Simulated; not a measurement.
# FeF6Rb2K, r2SCAN: a self-consistent calculation at fixed positions

Program: an electronic-structure code (development build), plane waves with its own PAW datasets. The cell is a slab in vacuum. It was generated, and needn't be a real material.

## Input

Lengths are in Å, energies in eV and positions fractional. Keys for the starting density, mixing and convergence are left out.

```yaml
crystal:
  lattice:
    - [11.197414, 0.0, 0.0]
    - [-1.86147, -6.187944, 0.0]
    - [0.0, 0.0, 12.095583]
  atoms:
    - { symbol: Fe, position: [0.95816, 0.05958, 0.024518] }
    - { symbol: F, position: [0.550619, 0.355358, 0.093147] }
    - { symbol: F, position: [0.065389, 0.847579, 0.08579] }
    - { symbol: F, position: [0.87993, 0.034549, 0.168413] }
    - { symbol: F, position: [0.385817, 0.461049, 0.209823] }
    - { symbol: F, position: [0.087247, 0.282976, 0.060095] }
    - { symbol: F, position: [0.359604, 0.999203, 0.201436] }
    - { symbol: Rb, position: [0.84921, 0.497328, 0.194333] }
    - { symbol: Rb, position: [0.594691, 0.86245, 0.096358] }
    - { symbol: K, position: [0.221582, 0.692382, 0.130894] }
kpoints:
  mp_grid: { grid: [2, 3, 1], shift: [0.0, 0.5, 0.0] }
magnetization:
  spin_polarized: false
scf:
  occupations: { method: fermi_dirac }
  lower_state_search: "off"
hamiltonian:
  pseudopotentials: { kind: paw }
  xc: r2scan
basis:
  ecutwfc: 500
```

## Result

- Free energy: -17439.9745 eV per cell, -1743.9975 eV per atom (its zero depends on the PAW datasets)
- Energy extrapolated to zero smearing: -17439.8374 eV per cell
- Valence electrons: 85
- k-points at the start of the run: 4
- Spin: not polarised

Electrons near each atom are the smooth valence density's integral over a sphere (radii in Å: Fe 1.40, F 0.96, Rb 1.40, K 1.40). The spheres may overlap, only waves up to 11 Å⁻¹ are summed, and the values aren't ionic charges.

| Atom | Electrons |
|---|---|
| Fe 1 | 15.59 |
| F 2 | 6.56 |
| F 3 | 6.66 |
| F 4 | 6.68 |
| F 5 | 6.50 |
| F 6 | 6.71 |
| F 7 | 6.58 |
| Rb 8 | 7.42 |
| Rb 9 | 7.42 |
| K 10 | 7.91 |

Long-wave Fourier components of the smooth valence density, as its integral over the cell times exp(-iG·r), in electrons:

| h k l | d, Å | Re | Im |
|---|---|---|---|
| 0 0 1 | 12.096 | 56.4 | -51.1 |
| 1 0 0 | 10.723 | 14.9 | -3.00 |
| 1 0 1 | 8.024 | 12.7 | -0.78 |
| 1 0 -1 | 8.024 | 20.7 | 0.33 |
| 0 1 0 | 6.188 | 13.4 | -2.78 |
| 1 -1 0 | 6.186 | 10.8 | 7.71 |
| 0 0 2 | 6.048 | 5.79 | -53.0 |
| 0 1 1 | 5.509 | 16.0 | -4.77 |
| 0 1 -1 | 5.509 | 13.0 | -1.83 |
| 1 -1 1 | 5.508 | 10.7 | 9.15 |
| 1 -1 -1 | 5.508 | 12.2 | 9.62 |
| 2 0 0 | 5.361 | 18.8 | 9.62 |
| 1 0 2 | 5.268 | 14.9 | -1.57 |
| 1 0 -2 | 5.268 | 20.5 | 9.37 |

This state isn't known to be the ground state.
